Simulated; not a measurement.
# Sc2H3, a composed functional: a self-consistent calculation at fixed positions

Program: an electronic-structure code (development build), plane waves with its own PAW datasets. The cell is a crystal's, with a point defect. It was generated, and needn't be a real material.

## Input

Lengths are in Å, energies in eV and positions fractional. Keys for the starting density, mixing and convergence are left out.

```yaml
crystal:
  lattice:
    - [-2.21777, -0.010019, 2.321883]
    - [2.35217, -0.074469, 2.456283]
    - [-0.06445, 4.755336, -0.084488]
  atoms:
    - { symbol: Sc, position: [0.981977, 0.997892, 0.010611] }
    - { symbol: Sc, position: [0.511985, 0.490297, 0.51399] }
    - { symbol: H, position: [0.995911, 0.507393, 0.22684] }
    - { symbol: H, position: [0.006167, 0.520194, 0.755186] }
    - { symbol: H, position: [0.495037, 0.005495, 0.246367] }
kpoints:
  mp_grid: { grid: [6, 5, 4], shift: [0.0, 0.0, 0.0] }
magnetization:
  spin_polarized: false
scf:
  occupations: { method: methfessel_paxton, width: 0.0246 }
  lower_state_search: "off"
hamiltonian:
  pseudopotentials: { kind: paw }
  xc: { exchange: r2scan, correlation: pbe }
basis:
  ecutwfc: 500
```

## Result

- Free energy: -4332.2661 eV per cell, -866.4532 eV per atom (its zero depends on the PAW datasets)
- Energy extrapolated to zero smearing: -4332.2660 eV per cell
- Valence electrons: 25
- k-points at the start of the run: 62
- Spin: not polarised

Electrons near each atom are the smooth valence density's integral over a sphere (radii in Å: Sc 1.40, H 0.66). The spheres may overlap, only waves up to 11 Å⁻¹ are summed, and the values aren't ionic charges.

| Atom | Electrons |
|---|---|
| Sc 1 | 9.67 |
| Sc 2 | 9.59 |
| H 3 | 0.74 |
| H 4 | 0.74 |
| H 5 | 0.74 |

Long-wave Fourier components of the smooth valence density, as its integral over the cell times exp(-iG·r), in electrons:

| h k l | d, Å | Re | Im |
|---|---|---|---|
| 0 0 1 | 4.752 | 0.20 | -0.65 |
| 0 1 0 | 3.395 | -0.71 | -0.22 |
| 1 0 0 | 3.208 | 0.72 | 1.22 |
| 0 1 -1 | 2.821 | 11.8 | 2.04 |
| 0 1 1 | 2.707 | 11.2 | -1.11 |
| 1 0 -1 | 2.664 | 11.2 | 0.41 |
| 1 0 1 | 2.653 | 11.2 | 0.02 |
| 1 1 0 | 2.385 | 8.21 | 0.69 |
| 0 0 2 | 2.376 | 8.11 | -1.76 |
| 1 -1 0 | 2.282 | 7.81 | -0.34 |
| 1 1 -1 | 2.162 | -0.11 | 0.00 |
| 1 1 1 | 2.103 | -0.16 | 1.23 |
| 1 -1 1 | 2.078 | -0.01 | 1.61 |
| 1 -1 -1 | 2.036 | -0.14 | 0.39 |

This state isn't known to be the ground state.
